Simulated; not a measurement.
# Sc3Ag3Sn3, a composed functional: a self-consistent calculation at fixed positions

Program: an electronic-structure code (development build), plane waves with its own PAW datasets. The cell is strained, with displaced atoms. It was generated, and needn't be a real material.

## Input

Lengths are in Å, energies in eV and positions fractional. Keys for the starting density, mixing and convergence are left out.

```yaml
crystal:
  lattice:
    - [3.442353, 6.060824, 0.042154]
    - [-3.632374, 6.170532, 0.154807]
    - [-0.06902, 0.069671, 4.511188]
  atoms:
    - { symbol: Sc, position: [0.540405, 0.454148, 0.500475] }
    - { symbol: Sc, position: [0.43957, 0.005756, 0.484635] }
    - { symbol: Sc, position: [0.984225, 0.589888, 0.541027] }
    - { symbol: Ag, position: [0.212947, 0.782135, 0.965137] }
    - { symbol: Ag, position: [0.762212, 0.007687, 0.015391] }
    - { symbol: Ag, position: [0.001621, 0.235561, 0.973817] }
    - { symbol: Sn, position: [0.66996, 0.677566, 0.997559] }
    - { symbol: Sn, position: [0.324697, 0.330409, 0.997111] }
    - { symbol: Sn, position: [0.994287, 0.00596, 0.517853] }
kpoints:
  mp_grid: { grid: [3, 3, 4], shift: [0.0, 0.5, 0.5] }
magnetization:
  spin_polarized: false
scf:
  occupations: { method: fermi_dirac, width: 0.0416 }
  lower_state_search: "off"
hamiltonian:
  pseudopotentials: { kind: paw }
  xc: { exchange: r2scan, correlation: pbesol }
basis:
  ecutwfc: 500
```

## Result

- Free energy: -47416.3715 eV per cell, -5268.4857 eV per atom (its zero depends on the PAW datasets)
- Energy extrapolated to zero smearing: -47416.3687 eV per cell
- Valence electrons: 132
- k-points at the start of the run: 18
- Spin: not polarised

Electrons near each atom are the smooth valence density's integral over a sphere (radii in Å: Sc 1.40, Ag 1.40, Sn 1.40). The spheres may overlap, only waves up to 11 Å⁻¹ are summed, and the values aren't ionic charges.

| Atom | Electrons |
|---|---|
| Sc 1 | 9.30 |
| Sc 2 | 9.35 |
| Sc 3 | 9.39 |
| Ag 4 | 18.25 |
| Ag 5 | 18.26 |
| Ag 6 | 18.22 |
| Sn 7 | 12.47 |
| Sn 8 | 12.49 |
| Sn 9 | 12.49 |

Long-wave Fourier components of the smooth valence density, as the integral over the cell of the density times exp(-iG·r), in electrons:

| h k l | d, Å | Re | Im |
|---|---|---|---|
| 0 1 0 | 6.202 | 15.5 | 0.74 |
| 1 1 0 | 6.111 | 11.1 | 1.91 |
| 1 0 0 | 6.041 | 14.7 | 0.28 |
| 0 0 1 | 4.508 | 32.9 | 7.39 |
| 0 1 1 | 3.722 | 3.87 | -3.95 |
| 1 1 1 | 3.682 | 4.85 | 2.65 |
| 1 0 -1 | 3.632 | 2.77 | -6.24 |
| 1 0 1 | 3.594 | 10.6 | 6.47 |
| 1 2 0 | 3.577 | 9.11 | 13.9 |
| 1 1 -1 | 3.575 | -0.11 | -3.37 |
| 0 1 -1 | 3.575 | 7.34 | 0.04 |
| 1 -1 0 | 3.535 | 11.1 | 12.7 |
| 2 1 0 | 3.485 | 10.5 | -15.4 |
| 0 2 0 | 3.101 | 1.36 | -1.42 |

This state isn't known to be the ground state.
